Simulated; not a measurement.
# CdIn2Te4, r2SCAN: a self-consistent calculation at fixed positions

Program: an electronic-structure code (development build), plane waves with its own PAW datasets. The cell is strained, with displaced atoms. It was generated, and needn't be a real material.

## Input

Lengths are in Å, energies in eV and positions fractional. Keys for the starting density, mixing and convergence are left out.

```yaml
crystal:
  lattice:
    - [0.02358, 6.124723, 0.000517]
    - [6.154316, 0.02358, -0.009559]
    - [3.0985, 3.073636, -6.117939]
  atoms:
    - { symbol: Cd, position: [0.980703, 0.996868, 0.014827] }
    - { symbol: In, position: [0.511903, 0.480388, 0.993477] }
    - { symbol: In, position: [0.731481, 0.233532, 0.491459] }
    - { symbol: Te, position: [0.359672, 0.387556, 0.727712] }
    - { symbol: Te, position: [0.62199, 0.118136, 0.240259] }
    - { symbol: Te, position: [0.872895, 0.879429, 0.717804] }
    - { symbol: Te, position: [0.149181, 0.637287, 0.242282] }
kpoints:
  mp_grid: { grid: [4, 4, 3], shift: [0.5, 0.0, 0.0] }
magnetization:
  spin_polarized: false
scf:
  occupations: { method: fermi_dirac, width: 0.0351 }
  lower_state_search: "off"
hamiltonian:
  pseudopotentials: { kind: paw }
  xc: r2scan
basis:
  ecutwfc: 500
```

## Result

- Free energy: -47473.1362 eV per cell, -6781.8766 eV per atom (its zero depends on the PAW datasets)
- Energy extrapolated to zero smearing: -47473.1362 eV per cell
- Valence electrons: 110
- k-points at the start of the run: 24
- Spin: not polarised

Electrons near each atom are the smooth valence density's integral over a sphere (radii in Å: Cd 1.40, In 1.40, Te 1.40). The spheres may overlap, only waves up to 11 Å⁻¹ are summed, and the values aren't ionic charges.

| Atom | Electrons |
|---|---|
| Cd 1 | 18.92 |
| In 2 | 11.62 |
| In 3 | 11.64 |
| Te 4 | 14.22 |
| Te 5 | 14.41 |
| Te 6 | 14.27 |
| Te 7 | 14.20 |

Long-wave Fourier components of the smooth valence density, as its integral over the cell times exp(-iG·r), in electrons:

| h k l | d, Å | Re | Im |
|---|---|---|---|
| 0 0 1 | 6.113 | 14.6 | -2.12 |
| 0 1 1 | 5.504 | 5.58 | 5.09 |
| 0 1 0 | 5.490 | 8.62 | -9.85 |
| 1 0 0 | 5.476 | 4.56 | 11.1 |
| 1 0 1 | 5.476 | 6.97 | -7.65 |
| 1 1 1 | 4.358 | 16.5 | -5.82 |
| 1 -1 0 | 4.325 | 15.6 | 3.42 |
| 1 1 2 | 3.552 | 39.3 | -38.3 |
| 1 1 0 | 3.545 | 33.4 | 47.0 |
| 1 -1 -1 | 3.534 | 27.8 | -42.1 |
| 1 -1 1 | 3.527 | 25.8 | 41.4 |
| 0 1 2 | 3.403 | 8.54 | -14.1 |
| 1 0 -1 | 3.393 | 6.27 | -6.35 |
| 0 1 -1 | 3.393 | 4.93 | 9.87 |

This state isn't known to be the ground state.
